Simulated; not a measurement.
# Fe4B4O12, a composed functional: a self-consistent calculation at fixed positions

Program: an electronic-structure code (development build), plane waves with its own PAW datasets. The cell is disordered. It was generated, and needn't be a real material.

## Input

Lengths are in Å, energies in eV and positions fractional. Keys for the starting density, mixing and convergence are left out.

```yaml
crystal:
  lattice:
    - [5.962929, -1.476023, 0.11739]
    - [-0.216707, 6.067711, 0.127228]
    - [0.667959, 0.552645, 5.712163]
  atoms:
    - { symbol: Fe, position: [0.97998, 0.289861, 0.818578] }
    - { symbol: Fe, position: [0.914587, 0.040862, 0.435973] }
    - { symbol: Fe, position: [0.16715, 0.697667, 0.471834] }
    - { symbol: Fe, position: [0.529235, 0.070761, 0.736542] }
    - { symbol: B, position: [0.660838, 0.727733, 0.86078] }
    - { symbol: B, position: [0.705679, 0.335786, 0.364693] }
    - { symbol: B, position: [0.298621, 0.657502, 0.863446] }
    - { symbol: B, position: [0.94234, 0.77462, 0.153285] }
    - { symbol: O, position: [0.602648, 0.668731, 0.246545] }
    - { symbol: O, position: [0.285369, 0.888271, 0.084945] }
    - { symbol: O, position: [0.314277, 0.158385, 0.441417] }
    - { symbol: O, position: [0.96553, 0.667061, 0.845503] }
    - { symbol: O, position: [0.571259, 0.415155, 0.078525] }
    - { symbol: O, position: [0.007441, 0.468614, 0.158984] }
    - { symbol: O, position: [0.635091, 0.485799, 0.644901] }
    - { symbol: O, position: [0.54822, 0.751169, 0.546116] }
    - { symbol: O, position: [0.732565, 0.96847, 0.077286] }
    - { symbol: O, position: [0.128374, 0.979868, 0.745461] }
    - { symbol: O, position: [0.314155, 0.505148, 0.187209] }
    - { symbol: O, position: [0.366473, 0.352688, 0.861606] }
kpoints:
  mp_grid: { grid: [3, 3, 3], shift: [0.0, 0.0, 0.5] }
magnetization:
  spin_polarized: false
scf:
  occupations: { method: fermi_dirac, width: 0.0165 }
  lower_state_search: "off"
hamiltonian:
  pseudopotentials: { kind: paw }
  xc: { exchange: slater, correlation: lyp }
basis:
  ecutwfc: 420
```

## Result

- Free energy: -24676.7907 eV per cell, -1233.8395 eV per atom (its zero depends on the PAW datasets)
- Energy extrapolated to zero smearing: -24676.7743 eV per cell
- Valence electrons: 148
- k-points at the start of the run: 14
- Spin: not polarised

Electrons near each atom are the smooth valence density's integral over a sphere (radii in Å: Fe 1.40, B 1.15, O 0.95). The spheres may overlap, only waves up to 11 Å⁻¹ are summed, and the values aren't ionic charges.

| Atom | Electrons |
|---|---|
| Fe 1 | 15.07 |
| Fe 2 | 15.08 |
| Fe 3 | 15.07 |
| Fe 4 | 15.19 |
| B 5 | 2.24 |
| B 6 | 2.08 |
| B 7 | 2.27 |
| B 8 | 2.24 |
| O 9 | 5.35 |
| O 10 | 5.35 |
| O 11 | 5.24 |
| O 12 | 5.42 |
| O 13 | 5.33 |
| O 14 | 5.39 |
| O 15 | 5.34 |
| O 16 | 5.34 |
| O 17 | 5.35 |
| O 18 | 5.29 |
| O 19 | 5.29 |
| O 20 | 5.31 |

Long-wave Fourier components of the smooth valence density, as its integral over the cell times exp(-iG·r), in electrons:

| h k l | d, Å | Re | Im |
|---|---|---|---|
| 1 0 0 | 5.846 | 5.84 | -3.76 |
| 0 1 0 | 5.775 | 4.75 | 1.32 |
| 0 0 1 | 5.680 | -7.52 | 14.0 |
| 1 -1 0 | 4.875 | -6.96 | 8.26 |
| 1 0 1 | 4.406 | -6.09 | 1.17 |
| 0 1 1 | 4.388 | 3.06 | -0.76 |
| 1 0 -1 | 3.807 | -2.81 | 5.82 |
| 0 1 -1 | 3.779 | -29.3 | -17.8 |
| 1 -1 -1 | 3.707 | -7.66 | 11.5 |
| 1 -1 1 | 3.692 | 5.06 | -11.6 |
| 1 1 0 | 3.618 | 8.90 | 4.45 |
| 1 1 1 | 3.341 | -8.14 | -16.6 |
| 2 -1 0 | 2.979 | -18.6 | 25.5 |
| 1 -2 0 | 2.951 | -7.21 | 9.27 |

This state isn't known to be the ground state.
